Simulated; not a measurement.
# YbOs2H2, a composed functional: a self-consistent calculation at fixed positions

Program: an electronic-structure code (development build), plane waves with its own PAW datasets. The cell is a known structure type with other elements put in, at an estimated volume. It was generated, and needn't be a real material.

## Input

Lengths are in Å, energies in eV and positions fractional. Keys for the starting density, mixing and convergence are left out.

```yaml
crystal:
  lattice:
    - [0.0, 3.832938, 0.0]
    - [3.832938, 0.0, 0.0]
    - [1.916469, 1.916469, -4.478156]
  atoms:
    - { symbol: Yb, position: [0.0, 0.0, 0.0] }
    - { symbol: Os, position: [0.75, 0.25, 0.5] }
    - { symbol: Os, position: [0.25, 0.75, 0.5] }
    - { symbol: H, position: [0.375, 0.375, 0.25] }
    - { symbol: H, position: [0.625, 0.625, 0.75] }
kpoints:
  mp_grid: { grid: [5, 5, 4], shift: [0.0, 0.0, 0.5] }
magnetization:
  spin_polarized: false
scf:
  occupations: { method: fermi_dirac }
  lower_state_search: "off"
hamiltonian:
  pseudopotentials: { kind: paw }
  xc:
    exchange: { pbe: { weight: 1.0, kappa: 0.756, mu: 0.1253 } }
    correlation: pbe
basis:
  ecutwfc: 420
```

## Result

- Free energy: -36170.3522 eV per cell, -7234.0704 eV per atom (its zero depends on the PAW datasets)
- Energy extrapolated to zero smearing: -36170.2358 eV per cell
- Valence electrons: 58
- k-points at the start of the run: 30
- Spin: not polarised

Electrons near each atom are the smooth valence density's integral over a sphere (radii in Å: Yb 1.40, Os 1.40, H 0.66). The spheres may overlap, only waves up to 11 Å⁻¹ are summed, and the values aren't ionic charges.

| Atom | Electrons |
|---|---|
| Yb 1 | 22.21 |
| Os 2 | 14.85 |
| Os 3 | 14.85 |
| H 4 | 0.52 |
| H 5 | 0.52 |

Long-wave Fourier components of the smooth valence density, as its integral over the cell times exp(-iG·r), in electrons:

| h k l | d, Å | Re | Im |
|---|---|---|---|
| 0 0 1 | 4.478 | -4.77 | 0.00 |
| 0 1 0 | 3.524 | 17.0 | 0.00 |
| 0 1 1 | 3.524 | 17.0 | 0.00 |
| 1 0 0 | 3.524 | 17.0 | 0.00 |
| 1 0 1 | 3.524 | 17.0 | 0.00 |
| 1 1 1 | 2.710 | 0.32 | 0.00 |
| 1 -1 0 | 2.710 | 0.32 | 0.00 |
| 0 1 2 | 2.355 | 14.4 | 0.00 |
| 0 1 -1 | 2.355 | 14.4 | 0.00 |
| 1 0 2 | 2.355 | 14.4 | 0.00 |
| 1 0 -1 | 2.355 | 14.4 | 0.00 |
| 1 1 0 | 2.319 | 26.7 | 0.00 |
| 1 1 2 | 2.319 | 26.7 | 0.00 |
| 1 -1 1 | 2.319 | 26.7 | 0.00 |

This state isn't known to be the ground state.
